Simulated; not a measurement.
# GdO2Rb, r2SCAN: a self-consistent calculation at fixed positions

Program: an electronic-structure code (development build), plane waves with its own PAW datasets. The cell matches entry 1534332 of the Crystallography Open Database, at 0.997 times its volume per atom.

## Input

Lengths are in Å, energies in eV and positions fractional. Keys for the starting density, mixing and convergence are left out.

```yaml
crystal:
  lattice:
    - [3.543934, 0.0, 0.0]
    - [-1.771967, 3.069139, 0.0]
    - [-1.771967, 1.023046, 6.519191]
  atoms:
    - { symbol: Gd, position: [0.5, 0.5, 0.5] }
    - { symbol: O, position: [0.22, 0.78, 0.66] }
    - { symbol: O, position: [0.78, 0.22, 0.34] }
    - { symbol: Rb, position: [0.0, 0.0, 0.0] }
kpoints:
  mp_grid: { grid: [6, 6, 3], shift: [0.5, 0.5, 0.0] }
magnetization:
  spin_polarized: false
scf:
  occupations: { method: gaussian, width: 0.1338 }
  lower_state_search: standard
hamiltonian:
  pseudopotentials: { kind: paw }
  xc: r2scan
basis:
  ecutwfc: 500
```

## Result

- Free energy: -13758.8343 eV per cell, -3439.7086 eV per atom (its zero depends on the PAW datasets)
- Energy extrapolated to zero smearing: -13758.8088 eV per cell
- Valence electrons: 39
- k-points at the start of the run: 33
- Spin: not polarised

Electrons near each atom are the smooth valence density's integral over a sphere (radii in Å: Gd 1.40, O 0.95, Rb 1.40). The spheres may overlap, only waves up to 11 Å⁻¹ are summed, and the values aren't ionic charges.

| Atom | Electrons |
|---|---|
| Gd 1 | 15.98 |
| O 2 | 5.70 |
| O 3 | 5.70 |
| Rb 4 | 7.50 |

Long-wave Fourier components of the smooth valence density, as its integral over the cell times exp(-iG·r), in electrons:

| h k l | d, Å | Re | Im |
|---|---|---|---|
| 0 0 1 | 6.519 | -14.6 | 0.00 |
| 0 0 2 | 3.260 | 11.6 | 0.00 |
| 1 0 0 | 3.032 | -4.59 | 0.00 |
| 1 -1 -1 | 3.032 | -4.59 | 0.00 |
| 0 1 0 | 3.032 | -4.59 | 0.00 |
| 0 1 1 | 2.928 | 5.88 | 0.00 |
| 1 0 -1 | 2.928 | 5.88 | 0.00 |
| 1 -1 0 | 2.928 | 5.88 | 0.00 |
| 1 -1 -2 | 2.599 | 18.7 | 0.00 |
| 0 1 -1 | 2.599 | 18.7 | 0.00 |
| 1 0 1 | 2.599 | 18.7 | 0.00 |
| 0 1 2 | 2.415 | 0.60 | 0.00 |
| 1 0 -2 | 2.415 | 0.60 | 0.00 |
| 1 -1 1 | 2.415 | 0.59 | 0.00 |

This state isn't known to be the ground state.
